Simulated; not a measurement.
# Ge2Mn6C2, PBE: a self-consistent calculation at fixed positions

Program: an electronic-structure code (development build), plane waves with its own PAW datasets. The cell matches entry 1534293 of the Crystallography Open Database, at 1.012 times its volume per atom.

## Input

Lengths are in Å, energies in eV and positions fractional. Keys for the starting density, mixing and convergence are left out.

```yaml
crystal:
  lattice:
    - [0.0, 5.401102, 0.0]
    - [5.401102, 0.0, 0.0]
    - [2.700551, 2.700551, -4.049823]
  atoms:
    - { symbol: Ge, position: [0.75, 0.25, 0.5] }
    - { symbol: Ge, position: [0.25, 0.75, 0.5] }
    - { symbol: Mn, position: [0.7, 0.2, 0.0] }
    - { symbol: Mn, position: [0.2, 0.3, 0.0] }
    - { symbol: Mn, position: [0.3, 0.8, 0.0] }
    - { symbol: Mn, position: [0.8, 0.7, 0.0] }
    - { symbol: C, position: [0.0, 0.0, 0.0] }
    - { symbol: C, position: [0.5, 0.5, 0.0] }
    - { symbol: Mn, position: [0.25, 0.25, 0.5] }
    - { symbol: Mn, position: [0.75, 0.75, 0.5] }
kpoints:
  mp_grid: { grid: [4, 4, 5], shift: [0.5, 0.5, 0.5] }
magnetization:
  spin_polarized: false
scf:
  occupations: { method: fermi_dirac }
  lower_state_search: "off"
hamiltonian:
  pseudopotentials: { kind: paw }
  xc: pbe
basis:
  ecutwfc: 420
```

## Result

- Free energy: -32484.6632 eV per cell, -3248.4663 eV per atom (its zero depends on the PAW datasets)
- Energy extrapolated to zero smearing: -32484.3744 eV per cell
- Valence electrons: 126
- k-points at the start of the run: 26
- Spin: not polarised

Electrons near each atom are the smooth valence density's integral over a sphere (radii in Å: Ge 1.40, Mn 1.40, C 1.06). The spheres may overlap, only waves up to 11 Å⁻¹ are summed, and the values aren't ionic charges.

| Atom | Electrons |
|---|---|
| Ge 1 | 13.11 |
| Ge 2 | 13.11 |
| Mn 3 | 15.07 |
| Mn 4 | 15.07 |
| Mn 5 | 15.07 |
| Mn 6 | 15.07 |
| C 7 | 4.18 |
| C 8 | 4.18 |
| Mn 9 | 14.89 |
| Mn 10 | 14.89 |

Long-wave Fourier components of the smooth valence density, as its integral over the cell times exp(-iG·r), in electrons:

| h k l | d, Å | Re | Im |
|---|---|---|---|
| 0 0 1 | 4.050 | 7.84 | 0.00 |
| 1 1 1 | 3.819 | 3.04 | 0.00 |
| 1 -1 0 | 3.819 | 3.04 | 0.00 |
| 1 1 0 | 2.779 | -0.86 | 0.00 |
| 1 1 2 | 2.779 | -0.86 | 0.00 |
| 1 -1 1 | 2.779 | -0.86 | 0.00 |
| 1 -1 -1 | 2.779 | -0.86 | 0.00 |
| 0 2 1 | 2.701 | 10.3 | 0.00 |
| 2 0 1 | 2.701 | 10.3 | 0.00 |
| 1 2 1 | 2.315 | 19.2 | 0.00 |
| 1 2 2 | 2.315 | 19.2 | 0.00 |
| 1 -2 0 | 2.315 | -19.2 | 0.00 |
| 1 -2 -1 | 2.315 | -19.2 | 0.00 |
| 2 1 1 | 2.315 | -19.2 | 0.00 |

This state isn't known to be the ground state.
